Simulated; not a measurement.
# Mn4Os2O4, PBE +U: a self-consistent calculation at fixed positions

Program: an electronic-structure code (development build), plane waves with its own PAW datasets. The cell is a known structure type with other elements put in, at an estimated volume. It was generated, and needn't be a real material.

## Input

Lengths are in Å, energies in eV and positions fractional. Keys for the starting density, mixing and convergence are left out.

```yaml
crystal:
  lattice:
    - [3.76555713, 3.79619456, 0.0]
    - [3.76555713, -3.79619456, 0.0]
    - [3.73043211, 0.0, -4.05382302]
  atoms:
    - { symbol: Mn, position: [0.0, 0.0, 0.0] }
    - { symbol: Mn, position: [0.0, 0.0, 0.5] }
    - { symbol: Os, position: [0.3725, 0.6275, 0.75] }
    - { symbol: Os, position: [0.6275, 0.3725, 0.25] }
    - { symbol: O, position: [0.3541, 0.9875, 0.7899] }
    - { symbol: O, position: [0.0125, 0.6459, 0.7101] }
    - { symbol: O, position: [0.6459, 0.0125, 0.2101] }
    - { symbol: O, position: [0.9875, 0.3541, 0.2899] }
    - { symbol: Mn, position: [0.5, 0.0, 0.0] }
    - { symbol: Mn, position: [0.0, 0.5, 0.5] }
kpoints:
  mp_grid: { grid: [4, 4, 5], shift: [0.5, 0.5, 0.5] }
magnetization:
  spin_polarized: true
scf:
  occupations: { method: fermi_dirac, width: 0.0104 }
hamiltonian:
  pseudopotentials: { kind: paw }
  xc: pbe
  hubbard:
    projectors: all-electron-ortho-atomic
    sites:
      - { species: Mn, l: d, u_eff: 3.9 }
      - { species: Os, l: d, u_eff: 0.92 }
      - { species: O, l: p, u_eff: 6.93 }
total_charge: -1
basis:
  ecutwfc: 420
```

## Result

- Free energy: -40584.6861 eV per cell, -4058.4686 eV per atom (its zero depends on the PAW datasets)
- Energy extrapolated to zero smearing: -40584.6855 eV per cell
- Valence electrons: 117
- k-points at the start of the run: 40 (the crystal's symmetry wasn't imposed)
- Spin: collinear
- Total spin moment of the cell: about 0.0 μB

Electrons near each atom are the smooth valence density's integral over a sphere (radii in Å: Mn 1.40, Os 1.40, O 0.95). The spheres may overlap, only waves up to 11 Å⁻¹ are summed, and the values aren't ionic charges. The spin moments are the program's own, from other spheres that don't overlap.

| Atom | Electrons | Spin moment, μB |
|---|---|---|
| Mn 1 | 15.88 | 3.02 |
| Mn 2 | 15.88 | -3.02 |
| Os 3 | 14.81 | 0.00 |
| Os 4 | 14.81 | 0.00 |
| O 5 | 6.12 | -0.01 |
| O 6 | 6.12 | 0.01 |
| O 7 | 6.12 | -0.01 |
| O 8 | 6.12 | 0.01 |
| Mn 9 | 15.92 | -3.02 |
| Mn 10 | 15.92 | 3.02 |

Long-wave Fourier components of the smooth valence density, as its integral over the cell times exp(-iG·r), in electrons:

| h k l | d, Å | Re | Im |
|---|---|---|---|
| 0 1 0 | 4.476 | 11.8 | 0.00 |
| 1 0 0 | 4.476 | 11.8 | 0.00 |
| 0 1 1 | 4.451 | 2.76 | 0.00 |
| 1 0 1 | 4.451 | -2.76 | 0.00 |
| 1 -1 0 | 3.796 | -13.7 | 0.00 |
| 1 -1 1 | 2.771 | -4.55 | 0.00 |
| 1 -1 -1 | 2.771 | 4.55 | 0.00 |
| 1 1 0 | 2.771 | 7.45 | 0.00 |
| 1 1 2 | 2.747 | -1.67 | 0.00 |
| 0 2 1 | 2.673 | 24.9 | 0.00 |
| 2 0 1 | 2.673 | -24.9 | 0.00 |
| 0 1 -1 | 2.418 | 37.5 | 0.00 |
| 1 0 -1 | 2.418 | -37.5 | 0.00 |
| 0 1 2 | 2.406 | 27.5 | 0.00 |

This state isn't known to be the ground state.
